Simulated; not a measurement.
# Hg4Co4B4, r2SCAN: a self-consistent calculation at fixed positions

Program: an electronic-structure code (development build), plane waves with its own PAW datasets. The cell is a known structure type with other elements put in, then strained and with its atoms displaced. It was generated, and needn't be a real material.

## Input

Lengths are in Å, energies in eV and positions fractional. Keys for the starting density, mixing and convergence are left out.

```yaml
crystal:
  lattice:
    - [6.233513, 0.008199, -0.049356]
    - [0.004676, 3.572525, -0.006351]
    - [-0.057273, -0.012923, 7.217027]
  atoms:
    - { symbol: Hg, position: [0.044031, 0.253287, 0.191514] }
    - { symbol: Hg, position: [0.515428, 0.742479, 0.682838] }
    - { symbol: Hg, position: [0.536482, 0.2053, 0.333551] }
    - { symbol: Hg, position: [0.981864, 0.738921, 0.793073] }
    - { symbol: Co, position: [0.141469, 0.228816, 0.582885] }
    - { symbol: Co, position: [0.339436, 0.77382, 0.048594] }
    - { symbol: Co, position: [0.65168, 0.267451, 0.941749] }
    - { symbol: Co, position: [0.845378, 0.68259, 0.440945] }
    - { symbol: B, position: [0.761339, 0.259237, 0.62818] }
    - { symbol: B, position: [0.721372, 0.750085, 0.118754] }
    - { symbol: B, position: [0.279739, 0.240395, 0.868695] }
    - { symbol: B, position: [0.226546, 0.775999, 0.380969] }
kpoints:
  mp_grid: { grid: [3, 5, 3], shift: [0.5, 0.0, 0.5] }
magnetization:
  spin_polarized: false
scf:
  occupations: { method: fermi_dirac }
  lower_state_search: "off"
hamiltonian:
  pseudopotentials: { kind: paw }
  xc: r2scan
basis:
  ecutwfc: 500
```

## Result

- Free energy: -76453.3833 eV per cell, -6371.1153 eV per atom (its zero depends on the PAW datasets)
- Energy extrapolated to zero smearing: -76453.2826 eV per cell
- Valence electrons: 160
- k-points at the start of the run: 23
- Spin: not polarised

Electrons near each atom are the smooth valence density's integral over a sphere (radii in Å: Hg 1.40, Co 1.39, B 1.15). The spheres may overlap, only waves up to 11 Å⁻¹ are summed, and the values aren't ionic charges.

| Atom | Electrons |
|---|---|
| Hg 1 | 18.67 |
| Hg 2 | 18.76 |
| Hg 3 | 18.69 |
| Hg 4 | 18.77 |
| Co 5 | 16.73 |
| Co 6 | 16.60 |
| Co 7 | 16.67 |
| Co 8 | 16.77 |
| B 9 | 2.65 |
| B 10 | 2.46 |
| B 11 | 2.55 |
| B 12 | 2.45 |

Long-wave Fourier components of the smooth valence density, as its integral over the cell times exp(-iG·r), in electrons:

| h k l | d, Å | Re | Im |
|---|---|---|---|
| 0 0 1 | 7.216 | -3.79 | 4.74 |
| 1 0 0 | 6.233 | 0.71 | 3.22 |
| 1 0 -1 | 4.754 | -5.96 | -6.25 |
| 1 0 1 | 4.681 | -10.1 | -4.81 |
| 0 0 2 | 3.608 | -0.77 | -1.78 |
| 0 1 0 | 3.572 | -1.02 | -0.72 |
| 0 1 -1 | 3.206 | 26.6 | 2.90 |
| 0 1 1 | 3.197 | -22.4 | -2.69 |
| 1 0 -2 | 3.144 | 21.2 | 6.99 |
| 2 0 0 | 3.116 | 25.2 | -13.4 |
| 1 1 0 | 3.103 | -7.90 | -9.28 |
| 1 0 2 | 3.101 | -35.3 | -5.28 |
| 1 -1 0 | 3.096 | -4.33 | -7.14 |
| 2 0 -1 | 2.878 | -11.5 | -1.84 |

This state isn't known to be the ground state.
